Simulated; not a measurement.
# CrRb2F6, PBE: a self-consistent calculation at fixed positions

Program: an electronic-structure code (development build), plane waves with its own PAW datasets. The cell is a slab in vacuum. It was generated, and needn't be a real material.

## Input

Lengths are in Å, energies in eV and positions fractional. Keys for the starting density, mixing and convergence are left out.

```yaml
crystal:
  lattice:
    - [6.219994, 0.0, 0.0]
    - [-3.284519, 4.945836, 0.0]
    - [0.0, 0.0, 21.18734987]
  atoms:
    - { symbol: Cr, position: [0.703745, 0.305804, 0.59881722] }
    - { symbol: Rb, position: [0.677425, 0.30142, 0.41189701] }
    - { symbol: Rb, position: [0.03837, 0.960161, 0.53770263] }
    - { symbol: F, position: [0.153544, 0.236833, 0.40641555] }
    - { symbol: F, position: [0.178541, 0.859027, 0.40118278] }
    - { symbol: F, position: [0.586111, 0.028329, 0.54935819] }
    - { symbol: F, position: [0.59011, 0.429414, 0.55014411] }
    - { symbol: F, position: [0.974232, 0.4497, 0.53837934] }
    - { symbol: F, position: [0.786139, 0.859579, 0.40827512] }
kpoints:
  mp_grid: { grid: [4, 4, 1], shift: [0.0, 0.5, 0.0] }
magnetization:
  spin_polarized: false
scf:
  occupations: { method: fermi_dirac }
  lower_state_search: "off"
hamiltonian:
  pseudopotentials: { kind: paw }
  xc: pbe
efield:
  axis: 3
  dipole_correction: true
  amplitude: -0.277
basis:
  ecutwfc: 420
```

## Result

- Free energy: -14757.3986 eV per cell, -1639.7110 eV per atom (its zero depends on the PAW datasets)
- Energy extrapolated to zero smearing: -14757.0601 eV per cell
- Valence electrons: 74
- k-points at the start of the run: 8
- Spin: not polarised

Electrons near each atom are the smooth valence density's integral over a sphere (radii in Å: Cr 1.40, Rb 1.40, F 0.96). The spheres may overlap, only waves up to 11 Å⁻¹ are summed, and the values aren't ionic charges.

| Atom | Electrons |
|---|---|
| Cr 1 | 14.83 |
| Rb 2 | 7.44 |
| Rb 3 | 7.44 |
| F 4 | 6.43 |
| F 5 | 6.47 |
| F 6 | 6.71 |
| F 7 | 6.79 |
| F 8 | 6.66 |
| F 9 | 6.45 |

Long-wave Fourier components of the smooth valence density, as the integral over the cell of the density times exp(-iG·r), in electrons:

| h k l | d, Å | Re | Im |
|---|---|---|---|
| 0 0 1 | 21.187 | -64.7 | -0.44 |
| 0 0 2 | 10.594 | 40.4 | -0.80 |
| 0 0 3 | 7.062 | -10.2 | 4.86 |
| 1 -1 0 | 5.349 | -8.86 | -16.8 |
| 0 0 4 | 5.297 | -15.7 | -11.5 |
| 1 -1 1 | 5.186 | 10.7 | 5.52 |
| 1 -1 -1 | 5.186 | 4.42 | 23.1 |
| 1 0 0 | 5.181 | 3.53 | 18.5 |
| 1 0 1 | 5.033 | -11.7 | -21.4 |
| 1 0 -1 | 5.033 | 5.09 | -10.7 |
| 0 1 0 | 4.946 | 3.23 | -17.6 |
| 0 1 1 | 4.816 | 3.87 | 8.89 |
| 0 1 -1 | 4.816 | -9.31 | 21.1 |
| 1 -1 2 | 4.775 | -9.61 | 6.56 |

This state isn't known to be the ground state. Spin polarisation was switched off, and a magnetic state may lie much lower.
